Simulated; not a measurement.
# Cr2S2Li2, PBEsol: a self-consistent calculation at fixed positions

Program: an electronic-structure code (development build), plane waves with its own PAW datasets. The cell is a known structure type with other elements put in, at an estimated volume. It was generated, and needn't be a real material.

## Input

Lengths are in Å, energies in eV and positions fractional. Keys for the starting density, mixing and convergence are left out.

```yaml
crystal:
  lattice:
    - [4.17304232, 0.0, 0.0]
    - [0.0, 4.17304232, 0.0]
    - [0.0, 0.0, 6.04861125]
  atoms:
    - { symbol: Cr, position: [0.0, 0.0, 0.0], spin: 3, spin_axis: [1.0, 0.0, 0.0] }
    - { symbol: Cr, position: [0.5, 0.5, 0.0], spin: 3, spin_axis: [-0.5, 0.86602, 0.0] }
    - { symbol: S, position: [0.0, 0.5, 0.758] }
    - { symbol: S, position: [0.5, 0.0, 0.242] }
    - { symbol: Li, position: [0.0, 0.0, 0.5] }
    - { symbol: Li, position: [0.5, 0.5, 0.5] }
kpoints:
  mp_grid: { grid: [4, 4, 3], shift: [0.5, 0.5, 0.0] }
magnetization:
  noncollinear: true
  spin_orbit: false
scf:
  occupations: { method: fermi_dirac }
hamiltonian:
  pseudopotentials: { kind: paw }
  xc: pbesol
basis:
  ecutwfc: 420
```

## Result

- Free energy: -8877.0350 eV per cell, -1479.5058 eV per atom (its zero depends on the PAW datasets)
- Energy extrapolated to zero smearing: -8877.0261 eV per cell
- Valence electrons: 46
- k-points at the start of the run: 6
- Spin: spinor wavefunctions
- Total spin moment of the cell: about (0.0, 0.0, 0.0) μB

Electrons near each atom are the smooth valence density's integral over a sphere (radii in Å: Cr 1.40, S 1.32, Li 1.40). The spheres may overlap, only waves up to 11 Å⁻¹ are summed, and the values aren't ionic charges. The spin moments are the program's own, under a smooth weight round each atom that overlaps its neighbours', so an atom can show some of a neighbour's spin and they needn't add up to the total.

| Atom | Electrons | Spin moment (x, y, z), μB |
|---|---|---|
| Cr 1 | 13.13 | 2.83, -1.63, 0.00 |
| Cr 2 | 13.13 | -2.83, 1.63, 0.00 |
| S 3 | 5.39 | 0.00, 0.00, 0.00 |
| S 4 | 5.39 | 0.00, 0.00, 0.00 |
| Li 5 | 2.66 | 0.01, -0.01, 0.00 |
| Li 6 | 2.66 | -0.01, 0.01, 0.00 |

Long-wave Fourier components of the smooth valence density, as its integral over the cell times exp(-iG·r), in electrons:

| h k l | d, Å | Re | Im |
|---|---|---|---|
| 0 0 1 | 6.049 | 20.5 | 0.00 |
| 0 1 1 | 3.435 | 0.00 | -6.39 |
| 0 1 -1 | 3.435 | 0.00 | 6.39 |
| 1 0 1 | 3.435 | 0.00 | 6.39 |
| 1 0 -1 | 3.435 | 0.00 | -6.39 |
| 0 0 2 | 3.024 | 17.3 | 0.00 |
| 1 1 0 | 2.951 | 17.1 | 0.00 |
| 1 -1 0 | 2.951 | 17.1 | 0.00 |
| 1 1 1 | 2.652 | 13.7 | 0.00 |
| 1 1 -1 | 2.652 | 13.7 | 0.00 |
| 1 -1 1 | 2.652 | 13.7 | 0.00 |
| 1 -1 -1 | 2.652 | 13.7 | 0.00 |
| 0 1 2 | 2.449 | 0.00 | -0.24 |
| 0 1 -2 | 2.449 | 0.00 | 0.24 |

This state isn't known to be the ground state.
